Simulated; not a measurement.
# K4Pb2Cd2, a composed functional: a self-consistent calculation at fixed positions

Program: an electronic-structure code (development build), plane waves with its own PAW datasets. The cell is strained, with displaced atoms. It was generated, and needn't be a real material.

## Input

Lengths are in Å, energies in eV and positions fractional. Keys for the starting density, mixing and convergence are left out.

```yaml
crystal:
  lattice:
    - [-6.328502, -0.032913, -0.079242]
    - [0.045291, -4.350646, 5.622874]
    - [0.089131, 4.227842, 5.526446]
  atoms:
    - { symbol: K, position: [0.718808, 0.305859, 0.993645] }
    - { symbol: K, position: [0.187441, 0.984299, 0.369881] }
    - { symbol: K, position: [0.808119, 0.937778, 0.694368] }
    - { symbol: K, position: [0.262288, 0.629371, 0.99332] }
    - { symbol: Pb, position: [0.739643, 0.790065, 0.25458] }
    - { symbol: Pb, position: [0.253, 0.212306, 0.722487] }
    - { symbol: Cd, position: [0.035582, 0.461601, 0.450727] }
    - { symbol: Cd, position: [0.502064, 0.50579, 0.462725] }
kpoints:
  mp_grid: { grid: [2, 2, 2], shift: [0, 0, 0] }
magnetization:
  spin_polarized: false
scf:
  occupations: { method: fermi_dirac }
hamiltonian:
  pseudopotentials: { kind: paw }
  xc:
    exchange: hjs_pbesol
    correlation: pbesol
    exx: { coeff: 0.256, omega: 0.205 }
basis:
  ecutwfc: 420
```

## Result

The hybrid ran on the mesh above. Its free energy and density were then corrected to a 3×3×3 mesh, by adding the change that a PBEsol run showed between the two meshes.

- Free energy: -46106.2512 eV per cell, -5763.2814 eV per atom (its zero depends on the PAW datasets)
- Valence electrons: 104
- k-points at the start of the run: 8
- Spin: not polarised

Electrons near each atom are the smooth valence density's integral over a sphere (radii in Å: K 1.40, Pb 1.40, Cd 1.40). The spheres may overlap, only waves up to 11 Å⁻¹ are summed, and the values aren't ionic charges.

| Atom | Electrons |
|---|---|
| K 1 | 7.82 |
| K 2 | 7.86 |
| K 3 | 7.84 |
| K 4 | 7.82 |
| Pb 5 | 12.14 |
| Pb 6 | 12.17 |
| Cd 7 | 18.79 |
| Cd 8 | 18.79 |

Long-wave Fourier components of the smooth valence density, as its integral over the cell times exp(-iG·r), in electrons:

| h k l | d, Å | Re | Im |
|---|---|---|---|
| 0 1 0 | 6.872 | -23.3 | -1.68 |
| 0 0 1 | 6.724 | -30.2 | -7.76 |
| 1 0 0 | 6.327 | 2.06 | -3.81 |
| 0 1 1 | 5.572 | 37.4 | 11.9 |
| 1 -1 0 | 4.670 | 18.6 | 8.49 |
| 1 0 -1 | 4.662 | -13.3 | 7.16 |
| 1 1 0 | 4.639 | -6.13 | 2.52 |
| 1 0 1 | 4.555 | 5.97 | 6.46 |
| 0 1 -1 | 4.288 | 0.29 | -7.11 |
| 1 -1 -1 | 4.234 | -15.4 | -5.91 |
| 1 1 1 | 4.131 | 4.36 | 5.43 |
| 1 1 -1 | 3.567 | 15.8 | 5.97 |
| 1 -1 1 | 3.532 | -15.7 | -0.03 |
| 0 2 1 | 3.437 | -27.7 | -16.7 |

This state isn't known to be the ground state.
